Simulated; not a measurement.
# Cl2O4H4Nd2, PBE: a self-consistent calculation at fixed positions

Program: an electronic-structure code (development build), plane waves with its own PAW datasets. The cell matches entry 1529703 of the Crystallography Open Database, at 1.007 times its volume per atom.

## Input

Lengths are in Å, energies in eV and positions fractional. Keys for the starting density, mixing and convergence are left out.

```yaml
crystal:
  lattice:
    - [6.226675, 0.0, 0.0]
    - [0.0, 3.884531, 0.0]
    - [-2.690799, 0.0, 6.284161]
  atoms:
    - { symbol: Cl, position: [0.2446, 0.75, 0.4419] }
    - { symbol: Cl, position: [0.7554, 0.25, 0.5581] }
    - { symbol: O, position: [0.5653, 0.75, 0.1642] }
    - { symbol: O, position: [0.4347, 0.25, 0.8358] }
    - { symbol: H, position: [0.698, 0.75, 0.294] }
    - { symbol: H, position: [0.302, 0.25, 0.706] }
    - { symbol: Nd, position: [0.3102, 0.25, 0.1344] }
    - { symbol: Nd, position: [0.6898, 0.75, 0.8656] }
    - { symbol: O, position: [0.1044, 0.75, 0.916] }
    - { symbol: O, position: [0.8956, 0.25, 0.084] }
    - { symbol: H, position: [0.126, 0.75, 0.772] }
    - { symbol: H, position: [0.874, 0.25, 0.228] }
kpoints:
  mp_grid: { grid: [3, 5, 3], shift: [0.5, 0.0, 0.5] }
magnetization:
  spin_polarized: false
scf:
  occupations: { method: fermi_dirac }
  lower_state_search: "off"
hamiltonian:
  pseudopotentials: { kind: paw }
  xc: pbe
basis:
  ecutwfc: 420
```

## Result

- Free energy: -19164.8079 eV per cell, -1597.0673 eV per atom (its zero depends on the PAW datasets)
- Energy extrapolated to zero smearing: -19164.1767 eV per cell
- Valence electrons: 70
- k-points at the start of the run: 15
- Spin: not polarised

Electrons near each atom are the smooth valence density's integral over a sphere (radii in Å: Cl 1.28, O 0.95, H 0.66, Nd 1.40). The spheres may overlap, only waves up to 11 Å⁻¹ are summed, and the values aren't ionic charges.

| Atom | Electrons |
|---|---|
| Cl 1 | 6.24 |
| Cl 2 | 6.24 |
| O 3 | 5.88 |
| O 4 | 5.88 |
| H 5 | 1.12 |
| H 6 | 1.12 |
| Nd 7 | 11.43 |
| Nd 8 | 11.43 |
| O 9 | 5.79 |
| O 10 | 5.79 |
| H 11 | 0.87 |
| H 12 | 0.87 |

Long-wave Fourier components of the smooth valence density, as its integral over the cell times exp(-iG·r), in electrons:

| h k l | d, Å | Re | Im |
|---|---|---|---|
| 0 0 1 | 6.284 | 19.2 | 0.00 |
| 1 0 0 | 5.724 | -8.45 | 0.00 |
| 1 0 -1 | 5.427 | 6.21 | 0.00 |
| 1 0 1 | 3.587 | -7.64 | 0.00 |
| 1 0 -2 | 3.370 | 8.44 | 0.00 |
| 0 1 1 | 3.304 | -4.64 | 0.00 |
| 0 1 -1 | 3.304 | 4.64 | 0.00 |
| 1 1 0 | 3.214 | -3.71 | 0.00 |
| 1 -1 0 | 3.214 | 3.71 | 0.00 |
| 1 1 -1 | 3.159 | -4.01 | 0.00 |
| 1 -1 -1 | 3.159 | 4.01 | 0.00 |
| 0 0 2 | 3.142 | 2.29 | 0.00 |
| 2 0 -1 | 3.106 | -0.08 | 0.00 |
| 2 0 0 | 2.862 | -8.00 | 0.00 |

This state isn't known to be the ground state.
